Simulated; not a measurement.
# CH4, PBE: a self-consistent calculation at fixed positions

Program: an electronic-structure code (development build), plane waves with its own PAW datasets. The system is an isolated atom, molecule or cluster in a periodic box.

## Input

Lengths are in Å, energies in eV and positions fractional. Keys for the starting density, mixing and convergence are left out.

```yaml
crystal:
  lattice:
    - [9.641671, 0.0, 0.0]
    - [0.0, 9.984938, 0.0]
    - [0.0, 0.0, 9.268638]
  atoms:
    - { symbol: C, position: [0.519755406, 0.499451205, 0.496956682], spin: 1.0 }
    - { symbol: H, position: [0.421817599, 0.46168028, 0.529812765] }
    - { symbol: H, position: [0.578182401, 0.41799418, 0.439383472] }
    - { symbol: H, position: [0.5769278, 0.531402515, 0.5834141] }
    - { symbol: H, position: [0.502654843, 0.58200582, 0.4165859] }
kpoints:
  mp_grid: { grid: [1, 1, 1], shift: [0.0, 0.0, 0.0] }
magnetization:
  spin_polarized: true
scf:
  occupations: { method: fermi_dirac }
hamiltonian:
  pseudopotentials: { kind: paw }
  xc: pbe
basis:
  ecutwfc: 420
total_charge: 1
```

## Result

- Free energy: -304.0284 eV per cell, -60.8057 eV per atom (its zero depends on the PAW datasets)
- Energy extrapolated to zero smearing: -303.9973 eV per cell
- Valence electrons: 7
- k-points at the start of the run: 1
- Spin: collinear
- Total spin moment of the cell: about 1.0 μB

Electrons near each atom are the smooth valence density's integral over a sphere (radii in Å: C 1.06, H 0.66). The spheres may overlap, only waves up to 11 Å⁻¹ are summed, and the values aren't ionic charges. The spin moments are the program's own, from other spheres that don't overlap.

| Atom | Electrons | Spin moment, μB |
|---|---|---|
| C 1 | 4.43 | 0.10 |
| H 2 | 0.86 | 0.02 |
| H 3 | 0.68 | 0.14 |
| H 4 | 0.93 | 0.01 |
| H 5 | 0.69 | 0.13 |

Long-wave Fourier components of the smooth valence density, as its integral over the cell times exp(-iG·r), in electrons:

| h k l | d, Å | Re | Im |
|---|---|---|---|
| 0 1 0 | 9.985 | -6.55 | -0.04 |
| 1 0 0 | 9.642 | -6.42 | 0.80 |
| 0 0 1 | 9.269 | -6.42 | -0.13 |
| 1 1 0 | 6.936 | 6.00 | -0.73 |
| 1 -1 0 | 6.936 | 6.03 | -0.74 |
| 0 1 1 | 6.793 | 6.02 | 0.15 |
| 0 1 -1 | 6.793 | 6.02 | -0.01 |
| 1 0 1 | 6.682 | 5.91 | -0.55 |
| 1 0 -1 | 6.682 | 5.88 | -0.85 |
| 1 1 1 | 5.553 | -5.53 | 0.43 |
| 1 1 -1 | 5.553 | -5.50 | 0.79 |
| 1 -1 1 | 5.553 | -5.54 | 0.67 |
| 1 -1 -1 | 5.553 | -5.55 | 0.70 |
| 0 2 0 | 4.992 | 5.38 | 0.07 |

This state isn't known to be the ground state.
